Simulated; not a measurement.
# Mg6Au2, HSE06: a self-consistent calculation at fixed positions

Program: an electronic-structure code (development build), plane waves with its own PAW datasets. The cell is a known structure type with other elements put in, at an estimated volume. It was generated, and needn't be a real material.

## Input

Lengths are in Å, energies in eV and positions fractional. Keys for the starting density, mixing and convergence are left out.

```yaml
crystal:
  lattice:
    - [5.268801, 0.0, 0.0]
    - [0.0, 5.268801, 0.0]
    - [0.0, 0.0, 5.268801]
  atoms:
    - { symbol: Mg, position: [0.25, 0.0, 0.5] }
    - { symbol: Mg, position: [0.5, 0.75, 0.0] }
    - { symbol: Mg, position: [0.75, 0.0, 0.5] }
    - { symbol: Mg, position: [0.5, 0.25, 0.0] }
    - { symbol: Mg, position: [0.0, 0.5, 0.75] }
    - { symbol: Mg, position: [0.0, 0.5, 0.25] }
    - { symbol: Au, position: [0.0, 0.0, 0.0] }
    - { symbol: Au, position: [0.5, 0.5, 0.5] }
kpoints:
  mp_grid: { grid: [2, 2, 2], shift: [0, 0, 0] }
magnetization:
  spin_polarized: false
scf:
  occupations: { method: fermi_dirac }
hamiltonian:
  pseudopotentials: { kind: paw }
  xc: hse06
basis:
  ecutwfc: 420
```

## Result

The hybrid ran on the mesh above. Its free energy and density were then corrected to a 4×4×4 mesh, by adding the change that a PBE run showed between the two meshes.

- Free energy: -37851.0854 eV per cell, -4731.3857 eV per atom (its zero depends on the PAW datasets)
- Valence electrons: 98
- k-points at the start of the run: 4
- Spin: not polarised

Electrons near each atom are the smooth valence density's integral over a sphere (radii in Å: Mg 1.40, Au 1.40). The spheres may overlap, only waves up to 11 Å⁻¹ are summed, and the values aren't ionic charges.

| Atom | Electrons |
|---|---|
| Mg 1 | 9.06 |
| Mg 2 | 9.06 |
| Mg 3 | 9.06 |
| Mg 4 | 9.06 |
| Mg 5 | 9.06 |
| Mg 6 | 9.06 |
| Au 7 | 17.90 |
| Au 8 | 17.90 |

Long-wave Fourier components of the smooth valence density, as its integral over the cell times exp(-iG·r), in electrons:

| h k l | d, Å | Re | Im |
|---|---|---|---|
| 0 1 1 | 3.726 | 12.1 | 0.00 |
| 0 1 -1 | 3.726 | 12.1 | 0.00 |
| 1 0 1 | 3.726 | 12.1 | 0.00 |
| 1 0 -1 | 3.726 | 12.1 | 0.00 |
| 1 1 0 | 3.726 | 12.1 | 0.00 |
| 1 -1 0 | 3.726 | 12.1 | 0.00 |
| 0 0 2 | 2.634 | 33.8 | 0.00 |
| 0 2 0 | 2.634 | 33.8 | 0.00 |
| 2 0 0 | 2.634 | 33.8 | 0.00 |
| 0 1 2 | 2.356 | 25.2 | 0.00 |
| 0 1 -2 | 2.356 | 25.2 | 0.00 |
| 0 2 1 | 2.356 | -25.2 | 0.00 |
| 0 2 -1 | 2.356 | -25.2 | 0.00 |
| 1 0 2 | 2.356 | -25.2 | 0.00 |

This state isn't known to be the ground state.
